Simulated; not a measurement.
# Sb4Sm2Au2, a composed functional: a self-consistent calculation at fixed positions

Program: an electronic-structure code (development build), plane waves with its own PAW datasets. The cell is disordered. It was generated, and needn't be a real material.

## Input

Lengths are in Å, energies in eV and positions fractional. Keys for the starting density, mixing and convergence are left out.

```yaml
crystal:
  lattice:
    - [5.167835, -0.374498, -0.536921]
    - [1.24924, 6.227688, -0.492217]
    - [-1.505742, -0.545876, 6.475361]
  atoms:
    - { symbol: Sb, position: [0.678062, 0.774979, 0.83132] }
    - { symbol: Sb, position: [0.109635, 0.644861, 0.497949] }
    - { symbol: Sm, position: [0.646759, 0.361911, 0.478367] }
    - { symbol: Sm, position: [0.298436, 0.201376, 0.79029] }
    - { symbol: Sb, position: [0.672813, 0.879109, 0.255747] }
    - { symbol: Sb, position: [0.80029, 0.456021, 0.086359] }
    - { symbol: Au, position: [0.152705, 0.076062, 0.272571] }
    - { symbol: Au, position: [0.212057, 0.660849, 0.044346] }
kpoints:
  mp_grid: { grid: [4, 3, 3], shift: [0.5, 0.5, 0.5] }
magnetization:
  spin_polarized: false
scf:
  occupations: { method: fermi_dirac }
  lower_state_search: standard
hamiltonian:
  pseudopotentials: { kind: paw }
  xc: { exchange: r2scan, correlation: pbe }
basis:
  ecutwfc: 500
```

## Result

- Free energy: -68822.8849 eV per cell, -8602.8606 eV per atom (its zero depends on the PAW datasets)
- Energy extrapolated to zero smearing: -68822.7495 eV per cell
- Valence electrons: 130
- k-points at the start of the run: 18
- Spin: not polarised

Electrons near each atom are the smooth valence density's integral over a sphere (radii in Å: Sb 1.40, Sm 1.40, Au 1.40). The spheres may overlap, only waves up to 11 Å⁻¹ are summed, and the values aren't ionic charges.

| Atom | Electrons |
|---|---|
| Sb 1 | 13.21 |
| Sb 2 | 13.20 |
| Sm 3 | 13.78 |
| Sm 4 | 13.70 |
| Sb 5 | 13.26 |
| Sb 6 | 13.27 |
| Au 7 | 17.88 |
| Au 8 | 17.97 |

Long-wave Fourier components of the smooth valence density, as its integral over the cell times exp(-iG·r), in electrons:

| h k l | d, Å | Re | Im |
|---|---|---|---|
| 0 0 1 | 6.235 | 7.82 | -18.7 |
| 0 1 0 | 6.226 | -7.68 | 11.9 |
| 1 0 0 | 4.925 | 3.81 | -5.00 |
| 0 1 -1 | 4.828 | -5.80 | 21.1 |
| 1 0 -1 | 4.594 | -2.13 | 10.1 |
| 1 1 -1 | 4.091 | 1.18 | 6.12 |
| 0 1 1 | 4.078 | -0.75 | 4.80 |
| 1 1 0 | 4.010 | -8.84 | -4.13 |
| 1 -1 0 | 3.730 | 0.73 | -13.0 |
| 1 0 1 | 3.400 | 1.66 | -13.5 |
| 1 -1 -1 | 3.397 | -0.33 | 3.20 |
| 0 0 2 | 3.117 | -0.91 | 4.60 |
| 0 2 0 | 3.113 | -9.68 | -9.20 |
| 1 0 -2 | 3.086 | 8.62 | 7.99 |

This state isn't known to be the ground state.
